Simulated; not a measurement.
# Sm2Ni4, PBE: a self-consistent calculation at fixed positions

Program: an electronic-structure code (development build), plane waves with its own PAW datasets. The cell is a known structure type with other elements put in, at an estimated volume. It was generated, and needn't be a real material.

## Input

Lengths are in Å, energies in eV and positions fractional. Keys for the starting density, mixing and convergence are left out.

```yaml
crystal:
  lattice:
    - [0.0, 3.625315, 3.625315]
    - [3.625315, 0.0, 3.625315]
    - [3.625315, 3.625315, 0.0]
  atoms:
    - { symbol: Sm, position: [0.0, 0.0, 0.0] }
    - { symbol: Sm, position: [0.25, 0.25, 0.25] }
    - { symbol: Ni, position: [0.625, 0.625, 0.625] }
    - { symbol: Ni, position: [0.125, 0.625, 0.625] }
    - { symbol: Ni, position: [0.625, 0.625, 0.125] }
    - { symbol: Ni, position: [0.625, 0.125, 0.625] }
kpoints:
  mp_grid: { grid: [4, 4, 4], shift: [0.0, 0.0, 0.0] }
magnetization:
  spin_polarized: false
scf:
  occupations: { method: fermi_dirac }
  lower_state_search: "off"
hamiltonian:
  pseudopotentials: { kind: paw }
  xc: pbe
basis:
  ecutwfc: 420
```

## Result

- Free energy: -39841.5943 eV per cell, -6640.2657 eV per atom (its zero depends on the PAW datasets)
- Energy extrapolated to zero smearing: -39840.8502 eV per cell
- Valence electrons: 104
- k-points at the start of the run: 8
- Spin: not polarised

Electrons near each atom are the smooth valence density's integral over a sphere (radii in Å: Sm 1.40, Ni 1.38). The spheres may overlap, only waves up to 11 Å⁻¹ are summed, and the values aren't ionic charges.

| Atom | Electrons |
|---|---|
| Sm 1 | 13.93 |
| Sm 2 | 13.93 |
| Ni 3 | 17.72 |
| Ni 4 | 17.72 |
| Ni 5 | 17.72 |
| Ni 6 | 17.72 |

Long-wave Fourier components of the smooth valence density, as its integral over the cell times exp(-iG·r), in electrons:

| h k l | d, Å | Re | Im |
|---|---|---|---|
| 0 1 0 | 4.186 | -10.6 | 10.6 |
| 1 0 0 | 4.186 | -10.6 | 10.6 |
| 1 1 1 | 4.186 | -10.6 | -10.6 |
| 0 0 1 | 4.186 | -10.6 | 10.6 |
| 1 1 2 | 2.563 | 14.5 | 0.00 |
| 1 2 1 | 2.563 | 14.5 | 0.00 |
| 1 -1 0 | 2.563 | 14.5 | 0.00 |
| 2 1 1 | 2.563 | 14.5 | 0.00 |
| 0 1 -1 | 2.563 | 14.5 | 0.00 |
| 1 0 -1 | 2.563 | 14.5 | 0.00 |
| 0 2 1 | 2.186 | 21.7 | 21.7 |
| 1 2 2 | 2.186 | 21.7 | -21.7 |
| 2 0 1 | 2.186 | 21.7 | 21.7 |
| 2 1 2 | 2.186 | 21.7 | -21.7 |

This state isn't known to be the ground state.
